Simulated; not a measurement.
# Ga4Se6, a composed functional: a self-consistent calculation at fixed positions

Program: an electronic-structure code (development build), plane waves with its own PAW datasets. The cell is a known structure type with other elements put in, at an estimated volume. It was generated, and needn't be a real material.

## Input

Lengths are in Å, energies in eV and positions fractional. Keys for the starting density, mixing and convergence are left out.

```yaml
crystal:
  lattice:
    - [0.0, 6.770649, 0.0]
    - [5.879718, -3.385324, 0.0]
    - [3.84738, 0.0, -6.360302]
  atoms:
    - { symbol: Ga, position: [0.44447, 0.08426, 0.87488] }
    - { symbol: Ga, position: [0.63979, 0.08426, 0.37488] }
    - { symbol: Ga, position: [0.13232, 0.40052, 0.88441] }
    - { symbol: Ga, position: [0.2682, 0.40052, 0.38441] }
    - { symbol: Se, position: [0.0811, 0.99, 0.0162] }
    - { symbol: Se, position: [0.9089, 0.99, 0.5162] }
    - { symbol: Se, position: [0.2453, 0.6756, 0.5001] }
    - { symbol: Se, position: [0.4303, 0.6756, 0.0001] }
    - { symbol: Se, position: [0.7581, 0.3482, 0.9916] }
    - { symbol: Se, position: [0.5901, 0.3482, 0.4916] }
kpoints:
  mp_grid: { grid: [2, 2, 2], shift: [0, 0, 0] }
magnetization:
  spin_polarized: false
scf:
  occupations: { method: cold, width: 0.019 }
hamiltonian:
  pseudopotentials: { kind: paw }
  xc:
    exchange: pbe
    correlation: pbe
    exx: [{ coeff: 0.368, omega: 1.193 }, { coeff: 0.031 }]
basis:
  ecutwfc: 420
```

## Result

The hybrid ran on the mesh above. Its free energy and density were then corrected to a 3×4×3 mesh, by adding the change that a PBE run showed between the two meshes.

- Free energy: -47961.8771 eV per cell, -4796.1877 eV per atom (its zero depends on the PAW datasets)
- Valence electrons: 148
- k-points at the start of the run: 6
- Spin: not polarised

Electrons near each atom are the smooth valence density's integral over a sphere (radii in Å: Ga 1.40, Se 1.40). The spheres may overlap, only waves up to 11 Å⁻¹ are summed, and the values aren't ionic charges.

| Atom | Electrons |
|---|---|
| Ga 1 | 12.13 |
| Ga 2 | 12.13 |
| Ga 3 | 12.14 |
| Ga 4 | 12.14 |
| Se 5 | 15.05 |
| Se 6 | 15.05 |
| Se 7 | 15.08 |
| Se 8 | 15.08 |
| Se 9 | 15.08 |
| Se 10 | 15.08 |

Long-wave Fourier components of the smooth valence density, as its integral over the cell times exp(-iG·r), in electrons:

| h k l | d, Å | Re | Im |
|---|---|---|---|
| 1 0 0 | 5.617 | -10.7 | -12.5 |
| 1 -1 0 | 5.617 | -10.7 | 12.5 |
| 0 1 0 | 5.031 | 0.53 | -20.2 |
| 1 0 1 | 4.985 | 9.00 | -2.45 |
| 1 -1 -1 | 4.985 | -9.00 | -2.45 |
| 1 0 -1 | 3.712 | -0.93 | -9.41 |
| 1 -1 1 | 3.712 | 0.93 | -9.41 |
| 0 1 2 | 3.684 | 20.8 | -3.10 |
| 1 1 1 | 3.392 | -1.62 | -55.7 |
| 1 -2 -1 | 3.392 | 1.62 | -55.7 |
| 2 -1 0 | 3.385 | 51.0 | 0.00 |
| 1 0 2 | 3.191 | 10.9 | -14.4 |
| 1 -1 -2 | 3.191 | 10.9 | 14.4 |
| 0 0 2 | 3.180 | 69.5 | 35.0 |

This state isn't known to be the ground state.
